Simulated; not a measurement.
# I6Y2, a composed functional: a self-consistent calculation at fixed positions

Program: an electronic-structure code (development build), plane waves with its own PAW datasets. The cell is strained, with displaced atoms. It was generated, and needn't be a real material.

## Input

Lengths are in Å, energies in eV and positions fractional. Keys for the starting density, mixing and convergence are left out.

```yaml
crystal:
  lattice:
    - [7.325278, 0.234324, 0.021676]
    - [-3.459708, 6.415134, -0.019907]
    - [-3.574844, 2.050534, 7.197705]
  atoms:
    - { symbol: I, position: [0.062206, 0.597947, 0.238775] }
    - { symbol: I, position: [0.433796, 0.237107, 0.279894] }
    - { symbol: I, position: [0.745657, 0.942283, 0.249316] }
    - { symbol: I, position: [0.937841, 0.388985, 0.772981] }
    - { symbol: I, position: [0.579572, 0.767832, 0.761794] }
    - { symbol: I, position: [0.231563, 0.093776, 0.702552] }
    - { symbol: "Y", position: [0.184872, 0.854238, 0.527255] }
    - { symbol: "Y", position: [0.842056, 0.14311, 0.534573] }
kpoints:
  mp_grid: { grid: [3, 3, 3], shift: [0.5, 0.0, 0.0] }
magnetization:
  spin_polarized: false
scf:
  occupations: { method: fermi_dirac }
  lower_state_search: "off"
hamiltonian:
  pseudopotentials: { kind: paw }
  xc: { exchange: slater, correlation: pbe }
basis:
  ecutwfc: 420
```

## Result

- Free energy: -51182.8773 eV per cell, -6397.8597 eV per atom (its zero depends on the PAW datasets)
- Energy extrapolated to zero smearing: -51182.8773 eV per cell
- Valence electrons: 124
- k-points at the start of the run: 14
- Spin: not polarised

Electrons near each atom are the smooth valence density's integral over a sphere (radii in Å: I 1.40, Y 1.40). The spheres may overlap, only waves up to 11 Å⁻¹ are summed, and the values aren't ionic charges.

| Atom | Electrons |
|---|---|
| I 1 | 15.02 |
| I 2 | 15.08 |
| I 3 | 15.06 |
| I 4 | 15.08 |
| I 5 | 15.11 |
| I 6 | 15.28 |
| Y 7 | 8.91 |
| Y 8 | 8.89 |

Long-wave Fourier components of the smooth valence density, as the integral over the cell of the density times exp(-iG·r), in electrons:

| h k l | d, Å | Re | Im |
|---|---|---|---|
| 0 0 1 | 7.212 | -21.1 | 2.76 |
| 1 0 0 | 6.283 | 10.5 | 0.56 |
| 0 1 0 | 6.250 | 16.3 | -3.89 |
| 1 -1 -1 | 5.963 | 11.3 | 2.59 |
| 1 0 -1 | 5.599 | -8.07 | 3.21 |
| 0 1 1 | 5.578 | -13.9 | 6.43 |
| 1 -1 0 | 5.404 | -10.1 | 4.13 |
| 1 0 1 | 4.181 | 0.85 | 9.38 |
| 0 1 -1 | 4.170 | -15.6 | 3.60 |
| 1 -1 -2 | 4.067 | 2.60 | -3.05 |
| 1 1 0 | 3.846 | -22.0 | -0.42 |
| 2 -1 -1 | 3.657 | -17.3 | -1.73 |
| 1 -2 -1 | 3.638 | -27.4 | -1.17 |
| 0 0 2 | 3.606 | -54.6 | -3.73 |

This state isn't known to be the ground state.
